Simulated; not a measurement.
# O2Ho2Se, r2SCAN: a self-consistent calculation at fixed positions

Program: an electronic-structure code (development build), plane waves with its own PAW datasets. The cell matches entry 2310836 of the Crystallography Open Database, at 0.972 times its volume per atom.

## Input

Lengths are in Å, energies in eV and positions fractional. Keys for the starting density, mixing and convergence are left out.

```yaml
crystal:
  lattice:
    - [3.77152347, 0.0, 0.0]
    - [-1.88576174, 3.26623642, 0.0]
    - [0.0, 0.0, 6.70294926]
  atoms:
    - { symbol: O, position: [0.3333, 0.6667, 0.62] }
    - { symbol: O, position: [0.6667, 0.3333, 0.38] }
    - { symbol: Ho, position: [0.3333, 0.6667, 0.29] }
    - { symbol: Ho, position: [0.6667, 0.3333, 0.71] }
    - { symbol: Se, position: [0.0, 0.0, 0.0] }
kpoints:
  mp_grid: { grid: [6, 6, 3], shift: [0.0, 0.0, 0.5] }
magnetization:
  spin_polarized: false
scf:
  occupations: { method: fermi_dirac }
  lower_state_search: standard
hamiltonian:
  pseudopotentials: { kind: paw }
  xc: r2scan
basis:
  ecutwfc: 500
```

## Result

- Free energy: -29281.4090 eV per cell, -5856.2818 eV per atom (its zero depends on the PAW datasets)
- Energy extrapolated to zero smearing: -29281.0791 eV per cell
- Valence electrons: 70
- k-points at the start of the run: 56 (the crystal's symmetry wasn't imposed)
- Spin: not polarised

Electrons near each atom are the smooth valence density's integral over a sphere (radii in Å: O 0.95, Ho 1.40, Se 1.40). The spheres may overlap, only waves up to 11 Å⁻¹ are summed, and the values aren't ionic charges.

| Atom | Electrons |
|---|---|
| O 1 | 5.76 |
| O 2 | 5.76 |
| Ho 3 | 19.02 |
| Ho 4 | 19.02 |
| Se 5 | 15.26 |

Long-wave Fourier components of the smooth valence density, as its integral over the cell times exp(-iG·r), in electrons:

| h k l | d, Å | Re | Im |
|---|---|---|---|
| 0 0 1 | 6.703 | -2.94 | 0.00 |
| 0 0 2 | 3.352 | -13.0 | 0.00 |
| 0 1 0 | 3.266 | -7.57 | 0.00 |
| 1 -1 0 | 3.266 | -7.59 | 0.00 |
| 1 0 0 | 3.266 | -7.57 | 0.00 |
| 0 1 1 | 2.936 | 34.4 | 0.00 |
| 0 1 -1 | 2.936 | 0.48 | 0.00 |
| 1 -1 1 | 2.936 | 34.4 | 0.00 |
| 1 -1 -1 | 2.936 | 0.50 | 0.00 |
| 1 0 1 | 2.936 | 0.48 | 0.00 |
| 1 0 -1 | 2.936 | 34.4 | 0.00 |
| 0 1 2 | 2.339 | 15.6 | -0.01 |
| 0 1 -2 | 2.339 | 21.3 | 0.00 |
| 1 -1 2 | 2.339 | 15.6 | 0.00 |

This state isn't known to be the ground state.
